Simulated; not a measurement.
# ErF2, r2SCAN: a self-consistent calculation at fixed positions

Program: an electronic-structure code (development build), plane waves with its own PAW datasets. The system is an isolated atom, molecule or cluster in a periodic box.

## Input

Lengths are in Å, energies in eV and positions fractional. Keys for the starting density, mixing and convergence are left out.

```yaml
crystal:
  lattice:
    - [14.25038, 0.0, 0.0]
    - [0.0, 14.25038, 0.0]
    - [0.0, 0.0, 14.25038]
  atoms:
    - { symbol: Er, position: [0.5, 0.5, 0.5], spin: 3 }
    - { symbol: F, position: [0.5, 0.5, 0.67027568] }
    - { symbol: F, position: [0.5, 0.5, 0.32972432] }
kpoints:
  mp_grid: { grid: [1, 1, 1], shift: [0.0, 0.0, 0.0] }
magnetization:
  spin_polarized: true
scf:
  occupations: { method: fermi_dirac }
hamiltonian:
  pseudopotentials: { kind: paw }
  xc: r2scan
total_charge: -1
basis:
  ecutwfc: 500
```

## Result

- Free energy: -13721.6514 eV per cell, -4573.8838 eV per atom (its zero depends on the PAW datasets)
- Energy extrapolated to zero smearing: -13721.5808 eV per cell
- Valence electrons: 37
- k-points at the start of the run: 1 (the crystal's symmetry wasn't imposed)
- Spin: collinear
- Total spin moment of the cell: about 3.0 μB

Electrons near each atom are the smooth valence density's integral over a sphere (radii in Å: Er 1.40, F 0.96). The spheres may overlap, only waves up to 11 Å⁻¹ are summed, and the values aren't ionic charges. The spin moments are the program's own, from other spheres that don't overlap.

| Atom | Electrons | Spin moment, μB |
|---|---|---|
| Er 1 | 19.66 | 2.60 |
| F 2 | 6.65 | 0.00 |
| F 3 | 6.65 | 0.00 |

Long-wave Fourier components of the smooth valence density, as its integral over the cell times exp(-iG·r), in electrons:

| h k l | d, Å | Re | Im |
|---|---|---|---|
| 0 0 1 | 14.250 | -28.4 | 0.00 |
| 0 1 0 | 14.250 | -36.1 | 0.00 |
| 1 0 0 | 14.250 | -36.1 | 0.00 |
| 0 1 1 | 10.076 | 27.7 | 0.00 |
| 0 1 -1 | 10.076 | 27.7 | 0.00 |
| 1 0 1 | 10.076 | 27.7 | 0.00 |
| 1 0 -1 | 10.076 | 27.7 | 0.00 |
| 1 1 0 | 10.076 | 35.3 | 0.00 |
| 1 -1 0 | 10.076 | 35.3 | 0.00 |
| 1 1 1 | 8.227 | -27.0 | 0.00 |
| 1 1 -1 | 8.227 | -27.0 | 0.00 |
| 1 -1 1 | 8.227 | -27.0 | 0.00 |
| 1 -1 -1 | 8.227 | -27.0 | 0.00 |
| 0 0 2 | 7.125 | 12.0 | 0.00 |

This state isn't known to be the ground state.
